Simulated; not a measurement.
# Li2Ga4Pd, r2SCAN +U: a self-consistent calculation at fixed positions

Program: an electronic-structure code (development build), plane waves with its own PAW datasets. The cell is a crystal's, with a point defect. It was generated, and needn't be a real material.

## Input

Lengths are in Å, energies in eV and positions fractional. Keys for the starting density, mixing and convergence are left out.

```yaml
crystal:
  lattice:
    - [-3.023607, 0.001546, 3.07902]
    - [3.02156, 0.023559, 3.076974]
    - [0.022013, 6.099953, 0.025105]
  atoms:
    - { symbol: Li, position: [0.011513, 0.988728, 0.998049] }
    - { symbol: Li, position: [0.503211, 0.514154, 0.504084] }
    - { symbol: Ga, position: [0.986905, 0.500095, 0.24427] }
    - { symbol: Ga, position: [0.489925, 0.001982, 0.752954] }
    - { symbol: Ga, position: [0.985838, 0.478514, 0.750966] }
    - { symbol: Ga, position: [0.502947, 0.997546, 0.256553] }
    - { symbol: Pd, position: [0.515772, 0.490053, 0.004918] }
kpoints:
  mp_grid: { grid: [4, 4, 3], shift: [0.0, 0.5, 0.0] }
magnetization:
  spin_polarized: false
scf:
  occupations: { method: fermi_dirac, width: 0.1296 }
  lower_state_search: "off"
hamiltonian:
  pseudopotentials: { kind: paw }
  xc: r2scan
  hubbard:
    projectors: all-electron-ortho-atomic
    sites: [{ species: Pd, l: d, u_eff: 2.55 }]
basis:
  ecutwfc: 500
```

## Result

- Free energy: -22558.1093 eV per cell, -3222.5870 eV per atom (its zero depends on the PAW datasets)
- Energy extrapolated to zero smearing: -22558.0319 eV per cell
- Valence electrons: 76
- k-points at the start of the run: 24
- Spin: not polarised

Electrons near each atom are the smooth valence density's integral over a sphere (radii in Å: Li 1.40, Ga 1.40, Pd 1.40). The spheres may overlap, only waves up to 11 Å⁻¹ are summed, and the values aren't ionic charges.

| Atom | Electrons |
|---|---|
| Li 1 | 3.08 |
| Li 2 | 3.01 |
| Ga 3 | 11.94 |
| Ga 4 | 11.91 |
| Ga 5 | 11.92 |
| Ga 6 | 11.91 |
| Pd 7 | 17.60 |

Eigenvalues of the Hubbard occupation matrices (for one spin):

- Pd 7 4d: 0.91 0.92 0.92 0.96 0.97

Long-wave Fourier components of the smooth valence density, as its integral over the cell times exp(-iG·r), in electrons:

| h k l | d, Å | Re | Im |
|---|---|---|---|
| 0 0 1 | 6.100 | 16.3 | -0.38 |
| 1 0 0 | 4.315 | -14.4 | 2.66 |
| 0 1 0 | 4.312 | -14.3 | -1.93 |
| 0 1 1 | 3.539 | -8.13 | -0.41 |
| 1 0 1 | 3.523 | -7.60 | 1.52 |
| 1 0 -1 | 3.522 | -9.16 | 0.73 |
| 0 1 -1 | 3.503 | -11.2 | -1.35 |
| 1 1 0 | 3.078 | -20.8 | -3.91 |
| 0 0 2 | 3.050 | -20.9 | -0.24 |
| 1 -1 0 | 3.022 | -21.0 | -2.76 |
| 1 1 1 | 2.757 | 12.4 | -0.34 |
| 1 1 -1 | 2.739 | 9.00 | -0.18 |
| 1 -1 -1 | 2.716 | 10.6 | -1.90 |
| 1 -1 1 | 2.700 | 10.1 | -2.43 |

This state isn't known to be the ground state.
